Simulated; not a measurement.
# O2Bi2F2Ca2, PBE: a self-consistent calculation at fixed positions

Program: an electronic-structure code (development build), plane waves with its own PAW datasets. The cell is strained, with displaced atoms. It was generated, and needn't be a real material.

## Input

Lengths are in Å, energies in eV and positions fractional. Keys for the starting density, mixing and convergence are left out.

```yaml
crystal:
  lattice:
    - [2.615784, 2.561381, 0.022493]
    - [2.737823, -2.68342, -0.038766]
    - [0.041261, -0.155318, -13.150055]
  atoms:
    - { symbol: O, position: [0.334247, 0.26293, 0.995443] }
    - { symbol: O, position: [0.749413, 0.768711, 0.011805] }
    - { symbol: Bi, position: [0.334306, 0.633619, 0.907747] }
    - { symbol: Bi, position: [0.692369, 0.276673, 0.08456] }
    - { symbol: F, position: [0.241555, 0.234579, 0.493885] }
    - { symbol: F, position: [0.700263, 0.6709, 0.483352] }
    - { symbol: Ca, position: [0.289512, 0.748652, 0.60825] }
    - { symbol: Ca, position: [0.751725, 0.27636, 0.394439] }
kpoints:
  mp_grid: { grid: [5, 5, 2], shift: [0.0, 0.0, 0.0] }
magnetization:
  spin_polarized: false
scf:
  occupations: { method: fermi_dirac }
  lower_state_search: "off"
hamiltonian:
  pseudopotentials: { kind: paw }
  xc: pbe
basis:
  ecutwfc: 420
```

## Result

- Free energy: -31175.7951 eV per cell, -3896.9744 eV per atom (its zero depends on the PAW datasets)
- Energy extrapolated to zero smearing: -31175.7384 eV per cell
- Valence electrons: 76
- k-points at the start of the run: 26
- Spin: not polarised

Electrons near each atom are the smooth valence density's integral over a sphere (radii in Å: O 0.95, Bi 1.40, F 0.96, Ca 1.40). The spheres may overlap, only waves up to 11 Å⁻¹ are summed, and the values aren't ionic charges.

| Atom | Electrons |
|---|---|
| O 1 | 6.15 |
| O 2 | 5.78 |
| Bi 3 | 13.31 |
| Bi 4 | 13.54 |
| F 5 | 6.74 |
| F 6 | 6.78 |
| Ca 7 | 8.38 |
| Ca 8 | 8.73 |

Long-wave Fourier components of the smooth valence density, as its integral over the cell times exp(-iG·r), in electrons:

| h k l | d, Å | Re | Im |
|---|---|---|---|
| 0 0 1 | 13.147 | 7.50 | -0.54 |
| 0 0 2 | 6.574 | 39.3 | 1.90 |
| 0 0 3 | 4.382 | 1.98 | -3.69 |
| 0 1 0 | 3.832 | -11.4 | -3.04 |
| 0 1 1 | 3.700 | -19.1 | -3.19 |
| 1 0 0 | 3.660 | -13.6 | 1.39 |
| 0 1 -1 | 3.659 | 12.4 | 0.43 |
| 1 0 -1 | 3.538 | -23.5 | 3.26 |
| 1 0 1 | 3.514 | 10.6 | -0.30 |
| 0 1 2 | 3.341 | -6.73 | -8.14 |
| 0 0 4 | 3.287 | -0.92 | 1.80 |
| 0 1 -2 | 3.281 | -3.67 | 3.01 |
| 1 0 -2 | 3.215 | -9.65 | 1.70 |
| 1 0 2 | 3.181 | -4.61 | 0.98 |

This state isn't known to be the ground state.
